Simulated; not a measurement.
# Sb4Ti2, a composed functional: a self-consistent calculation at fixed positions

Program: an electronic-structure code (development build), plane waves with its own PAW datasets. The cell is strained, with displaced atoms. It was generated, and needn't be a real material.

## Input

Lengths are in Å, energies in eV and positions fractional. Keys for the starting density, mixing and convergence are left out.

```yaml
crystal:
  lattice:
    - [-3.36164, 3.373698, 2.877091]
    - [3.37637, -3.390164, 2.912831]
    - [3.343694, 3.372219, -2.895956]
  atoms:
    - { symbol: Sb, position: [0.660489, 0.206663, 0.819695] }
    - { symbol: Sb, position: [0.196658, 0.331091, 0.519564] }
    - { symbol: Sb, position: [0.341341, 0.84026, 0.191913] }
    - { symbol: Sb, position: [0.88346, 0.659672, 0.511633] }
    - { symbol: Ti, position: [0.209613, 0.236396, 0.022674] }
    - { symbol: Ti, position: [0.784129, 0.777105, 0.030131] }
kpoints:
  mp_grid: { grid: [4, 4, 4], shift: [0.5, 0.0, 0.0] }
magnetization:
  spin_polarized: false
scf:
  occupations: { method: fermi_dirac }
  lower_state_search: "off"
hamiltonian:
  pseudopotentials: { kind: paw }
  xc: { exchange: r2scan, correlation: pbe }
basis:
  ecutwfc: 500
```

## Result

- Free energy: -31004.8520 eV per cell, -5167.4753 eV per atom (its zero depends on the PAW datasets)
- Energy extrapolated to zero smearing: -31004.8111 eV per cell
- Valence electrons: 84
- k-points at the start of the run: 32
- Spin: not polarised

Electrons near each atom are the smooth valence density's integral over a sphere (radii in Å: Sb 1.40, Ti 1.40). The spheres may overlap, only waves up to 11 Å⁻¹ are summed, and the values aren't ionic charges.

| Atom | Electrons |
|---|---|
| Sb 1 | 13.16 |
| Sb 2 | 13.21 |
| Sb 3 | 13.17 |
| Sb 4 | 13.10 |
| Ti 5 | 10.92 |
| Ti 6 | 10.95 |

Long-wave Fourier components of the smooth valence density, as its integral over the cell times exp(-iG·r), in electrons:

| h k l | d, Å | Re | Im |
|---|---|---|---|
| 1 -1 0 | 4.774 | 5.69 | -4.93 |
| 0 0 1 | 4.748 | 4.63 | -1.22 |
| 0 1 -1 | 4.406 | -2.36 | 3.38 |
| 0 1 0 | 4.397 | -0.09 | -1.80 |
| 1 0 0 | 4.381 | 4.32 | -2.96 |
| 1 0 -1 | 4.375 | 3.81 | 3.12 |
| 1 -1 1 | 3.373 | 2.74 | 1.01 |
| 1 -1 -1 | 3.360 | -2.28 | 3.15 |
| 1 1 -1 | 2.895 | 20.8 | -6.04 |
| 1 -2 1 | 2.686 | 26.9 | -3.24 |
| 1 -2 0 | 2.681 | -19.1 | 3.66 |
| 0 1 -2 | 2.672 | -21.3 | -0.20 |
| 2 -1 0 | 2.670 | 28.6 | -6.29 |
| 0 1 1 | 2.667 | 26.2 | -3.96 |

This state isn't known to be the ground state.
